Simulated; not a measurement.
# As6Sr2, a composed functional: a self-consistent calculation at fixed positions

Program: an electronic-structure code (development build), plane waves with its own PAW datasets. The cell is a known structure type with other elements put in, at an estimated volume. It was generated, and needn't be a real material.

## Input

Lengths are in Å, energies in eV and positions fractional. Keys for the starting density, mixing and convergence are left out.

```yaml
crystal:
  lattice:
    - [4.756767, 3.768597, 0.0]
    - [4.756767, -3.768597, 0.0]
    - [2.341753, 0.0, -5.398536]
  atoms:
    - { symbol: As, position: [0.0105, 0.0105, 0.6906] }
    - { symbol: As, position: [0.9895, 0.9895, 0.3094] }
    - { symbol: Sr, position: [0.3382, 0.3382, 0.8523] }
    - { symbol: Sr, position: [0.6618, 0.6618, 0.1477] }
    - { symbol: As, position: [0.3964, 0.8844, 0.6795] }
    - { symbol: As, position: [0.1156, 0.6036, 0.3205] }
    - { symbol: As, position: [0.6036, 0.1156, 0.3205] }
    - { symbol: As, position: [0.8844, 0.3964, 0.6795] }
kpoints:
  mp_grid: { grid: [2, 2, 2], shift: [0, 0, 0] }
magnetization:
  spin_polarized: false
scf:
  occupations: { method: cold, width: 0.0381 }
hamiltonian:
  pseudopotentials: { kind: paw }
  xc:
    exchange: pbe
    correlation: pbe
    exx: { coeff: 0.32, omega: 0.13 }
basis:
  ecutwfc: 420
```

## Result

The hybrid ran on the mesh above. Its free energy and density were then corrected to a 3×3×4 mesh, by adding the change that a PBE run showed between the two meshes.

- Free energy: -36245.3250 eV per cell, -4530.6656 eV per atom (its zero depends on the PAW datasets)
- Valence electrons: 110
- k-points at the start of the run: 6
- Spin: not polarised

Electrons near each atom are the smooth valence density's integral over a sphere (radii in Å: As 1.40, Sr 1.40). The spheres may overlap, only waves up to 11 Å⁻¹ are summed, and the values aren't ionic charges.

| Atom | Electrons |
|---|---|
| As 1 | 14.42 |
| As 2 | 14.42 |
| Sr 3 | 8.01 |
| Sr 4 | 8.01 |
| As 5 | 14.36 |
| As 6 | 14.36 |
| As 7 | 14.36 |
| As 8 | 14.36 |

Long-wave Fourier components of the smooth valence density, as its integral over the cell times exp(-iG·r), in electrons:

| h k l | d, Å | Re | Im |
|---|---|---|---|
| 1 0 0 | 5.705 | 16.9 | 0.00 |
| 0 1 0 | 5.705 | 16.9 | 0.00 |
| 0 0 1 | 5.399 | -22.9 | 0.00 |
| 0 1 1 | 4.557 | -3.21 | 0.00 |
| 1 0 1 | 4.557 | -3.21 | 0.00 |
| 1 1 0 | 4.364 | 8.93 | 0.00 |
| 1 1 1 | 4.342 | 28.6 | 0.00 |
| 1 -1 0 | 3.769 | -11.5 | 0.00 |
| 0 1 -1 | 3.494 | -18.4 | 0.00 |
| 1 0 -1 | 3.494 | -18.4 | 0.00 |
| 1 -1 1 | 3.090 | 15.8 | 0.00 |
| 1 -1 -1 | 3.090 | 15.8 | 0.00 |
| 1 2 1 | 2.894 | 0.93 | 0.00 |
| 2 1 1 | 2.894 | 0.93 | 0.00 |

This state isn't known to be the ground state.
